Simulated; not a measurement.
# KF3Co, r2SCAN: a self-consistent calculation at fixed positions

Program: an electronic-structure code (development build), plane waves with its own PAW datasets. The cell is strained, with displaced atoms. It was generated, and needn't be a real material.

## Input

Lengths are in Å, energies in eV and positions fractional. Keys for the starting density, mixing and convergence are left out.

```yaml
crystal:
  lattice:
    - [4.217036, -0.07138, -0.037686]
    - [-0.07138, 4.110646, -0.03033]
    - [-0.037686, -0.03033, 4.215937]
  atoms:
    - { symbol: K, position: [0.03291, 0.91836, 0.007905] }
    - { symbol: F, position: [0.976607, 0.444942, 0.518245] }
    - { symbol: F, position: [0.568645, 0.981285, 0.50184] }
    - { symbol: F, position: [0.468334, 0.48259, 0.940118] }
    - { symbol: Co, position: [0.485409, 0.493814, 0.43112] }
kpoints:
  mp_grid: { grid: [4, 5, 4], shift: [0.0, 0.0, 0.0] }
magnetization:
  spin_polarized: true
scf:
  occupations: { method: tetrahedron }
hamiltonian:
  pseudopotentials: { kind: paw }
  xc: r2scan
basis:
  ecutwfc: 500
```

## Result

- Free energy: -9106.9334 eV per cell, -1821.3867 eV per atom (its zero depends on the PAW datasets)
- Valence electrons: 47
- k-points at the start of the run: 42
- Spin: collinear
- Total spin moment of the cell: about 3.0 μB

Electrons near each atom are the smooth valence density's integral over a sphere (radii in Å: K 1.40, F 0.96, Co 1.39). The spheres may overlap, only waves up to 11 Å⁻¹ are summed, and the values aren't ionic charges. The spin moments are the program's own, from other spheres that don't overlap.

| Atom | Electrons | Spin moment, μB |
|---|---|---|
| K 1 | 7.83 | 0.00 |
| F 2 | 6.72 | 0.06 |
| F 3 | 6.73 | 0.07 |
| F 4 | 6.73 | 0.06 |
| Co 5 | 16.07 | 2.62 |

Long-wave Fourier components of the smooth valence density, as its integral over the cell times exp(-iG·r), in electrons:

| h k l | d, Å | Re | Im |
|---|---|---|---|
| 0 0 1 | 4.215 | -13.1 | -3.09 |
| 1 0 0 | 4.215 | -13.4 | -0.28 |
| 0 1 0 | 4.109 | -14.3 | 0.50 |
| 1 0 -1 | 3.008 | 10.9 | -7.66 |
| 1 -1 0 | 2.994 | 11.5 | 1.83 |
| 0 1 -1 | 2.965 | 9.76 | 1.10 |
| 1 0 1 | 2.954 | 10.3 | -0.61 |
| 0 1 1 | 2.920 | 10.3 | 5.87 |
| 1 1 0 | 2.893 | 11.9 | 3.80 |
| 1 -1 -1 | 2.443 | 6.46 | -2.63 |
| 1 -1 1 | 2.439 | 6.08 | -9.92 |
| 1 1 -1 | 2.411 | 6.48 | 5.67 |
| 1 1 1 | 2.360 | 7.02 | -1.63 |
| 0 0 2 | 2.107 | 21.1 | 9.20 |

This state isn't known to be the ground state.
